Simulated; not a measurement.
# EuCl2, r2SCAN +U with spin-orbit coupling: a self-consistent calculation at fixed positions

Program: an electronic-structure code (development build), plane waves with its own PAW datasets. The cell is a known structure type with other elements put in, at an estimated volume. It was generated, and needn't be a real material.

## Input

Lengths are in Å, energies in eV and positions fractional. Keys for the starting density, mixing and convergence are left out.

```yaml
crystal:
  lattice:
    - [0.0, 3.43501407, 3.43501407]
    - [3.43501407, 0.0, 3.43501407]
    - [3.43501407, 3.43501407, 0.0]
  atoms:
    - { symbol: Eu, position: [0.0, 0.0, 0.0] }
    - { symbol: Cl, position: [0.25, 0.25, 0.25] }
    - { symbol: Cl, position: [0.75, 0.75, 0.75] }
kpoints:
  mp_grid: { grid: [5, 5, 5], shift: [0.0, 0.0, 0.0] }
magnetization:
  noncollinear: true
  spin_orbit: true
scf:
  occupations: { method: fermi_dirac }
hamiltonian:
  pseudopotentials: { kind: paw_fr }
  xc: r2scan
  hubbard:
    projectors: all-electron-ortho-atomic
    sites: [{ species: Eu, l: f, u_eff: 3.45 }]
basis:
  ecutwfc: 500
```

## Result

- Free energy: -10928.0518 eV per cell, -3642.6839 eV per atom (its zero depends on the PAW datasets)
- Energy extrapolated to zero smearing: -10927.9789 eV per cell
- Valence electrons: 31
- k-points at the start of the run: 63 (the crystal's symmetry wasn't imposed)
- Spin: spinor wavefunctions, with every site's spin moment under 0.01 μB

Electrons near each atom are the smooth valence density's integral over a sphere (radii in Å: Eu 1.40, Cl 1.28). The spheres may overlap, only waves up to 11 Å⁻¹ are summed, and the values aren't ionic charges.

| Atom | Electrons |
|---|---|
| Eu 1 | 14.75 |
| Cl 2 | 6.29 |
| Cl 3 | 6.29 |

Eigenvalues of the Hubbard occupation matrices (spin and orbital together):

- Eu 1 4f: 0.00 0.00 0.00 0.00 0.01 0.01 0.47 0.47 1.00 1.00 1.00 1.00 1.00 1.00

Long-wave Fourier components of the smooth valence density, as the integral over the cell of the density times exp(-iG·r), in electrons:

| h k l | d, Å | Re | Im |
|---|---|---|---|
| 0 0 1 | 3.966 | 11.9 | 0.00 |
| 0 1 0 | 3.966 | 11.9 | 0.00 |
| 1 0 0 | 3.966 | 11.9 | 0.00 |
| 1 1 1 | 3.966 | 11.9 | 0.00 |
| 0 1 1 | 3.435 | 2.42 | 0.00 |
| 1 0 1 | 3.435 | 2.42 | 0.00 |
| 1 1 0 | 3.435 | 2.42 | 0.00 |
| 0 1 -1 | 2.429 | 12.8 | 0.00 |
| 1 0 -1 | 2.429 | 12.8 | 0.00 |
| 1 1 2 | 2.429 | 12.8 | 0.00 |
| 1 2 1 | 2.429 | 12.8 | 0.00 |
| 1 -1 0 | 2.429 | 12.8 | 0.00 |
| 2 1 1 | 2.429 | 12.8 | 0.00 |
| 0 1 2 | 2.071 | 6.40 | 0.00 |

A later search on this cell and these settings reached a state 2831 meV per atom lower, so the state above isn't the ground state.
